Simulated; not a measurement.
# Ru2Ni4, a composed functional: a self-consistent calculation at fixed positions

Program: an electronic-structure code (development build), plane waves with its own PAW datasets. The cell is a known structure type with other elements put in, at an estimated volume. It was generated, and needn't be a real material.

## Input

Lengths are in Å, energies in eV and positions fractional. Keys for the starting density, mixing and convergence are left out.

```yaml
crystal:
  lattice:
    - [3.733909, 0.0, 0.0]
    - [-1.866955, 3.233662, 0.0]
    - [0.0, 0.0, 4.707143]
  atoms:
    - { symbol: Ru, position: [0.3333, 0.6667, 0.25] }
    - { symbol: Ru, position: [0.6666, 0.3333, 0.75] }
    - { symbol: Ni, position: [0.3333, 0.6667, 0.75] }
    - { symbol: Ni, position: [0.6666, 0.3333, 0.25] }
    - { symbol: Ni, position: [0.0, 0.0, 0.0] }
    - { symbol: Ni, position: [0.0, 0.0, 0.5] }
kpoints:
  mp_grid: { grid: [6, 6, 4], shift: [0.0, 0.0, 0.0] }
magnetization:
  spin_polarized: false
scf:
  occupations: { method: tetrahedron }
  lower_state_search: "off"
hamiltonian:
  pseudopotentials: { kind: paw }
  xc: { exchange: { rpbe: 0.79, rpw86: 0.21 }, correlation: pbe }
basis:
  ecutwfc: 420
```

## Result

- Free energy: -35177.5647 eV per cell, -5862.9275 eV per atom (its zero depends on the PAW datasets)
- Valence electrons: 104
- k-points at the start of the run: 39
- Spin: not polarised

Electrons near each atom are the smooth valence density's integral over a sphere (radii in Å: Ru 1.40, Ni 1.38). The spheres may overlap, only waves up to 11 Å⁻¹ are summed, and the values aren't ionic charges.

| Atom | Electrons |
|---|---|
| Ru 1 | 16.20 |
| Ru 2 | 16.20 |
| Ni 3 | 19.38 |
| Ni 4 | 19.38 |
| Ni 5 | 18.74 |
| Ni 6 | 18.74 |

Long-wave Fourier components of the smooth valence density, as its integral over the cell times exp(-iG·r), in electrons:

| h k l | d, Å | Re | Im |
|---|---|---|---|
| 0 1 0 | 3.234 | 3.82 | 0.00 |
| 1 0 0 | 3.234 | 3.81 | -0.01 |
| 1 -1 0 | 3.234 | 3.81 | -0.01 |
| 0 1 1 | 2.665 | -7.28 | 0.00 |
| 0 1 -1 | 2.665 | 7.28 | 0.00 |
| 1 0 1 | 2.665 | 7.28 | 0.00 |
| 1 0 -1 | 2.665 | -7.28 | 0.00 |
| 1 -1 1 | 2.665 | -7.28 | 0.00 |
| 1 -1 -1 | 2.665 | 7.28 | 0.00 |
| 0 0 2 | 2.354 | -14.7 | 0.00 |
| 0 1 2 | 1.903 | 35.3 | 0.00 |
| 0 1 -2 | 1.903 | 35.3 | 0.00 |
| 1 0 2 | 1.903 | 35.3 | 0.00 |
| 1 0 -2 | 1.903 | 35.3 | 0.00 |

This state isn't known to be the ground state.
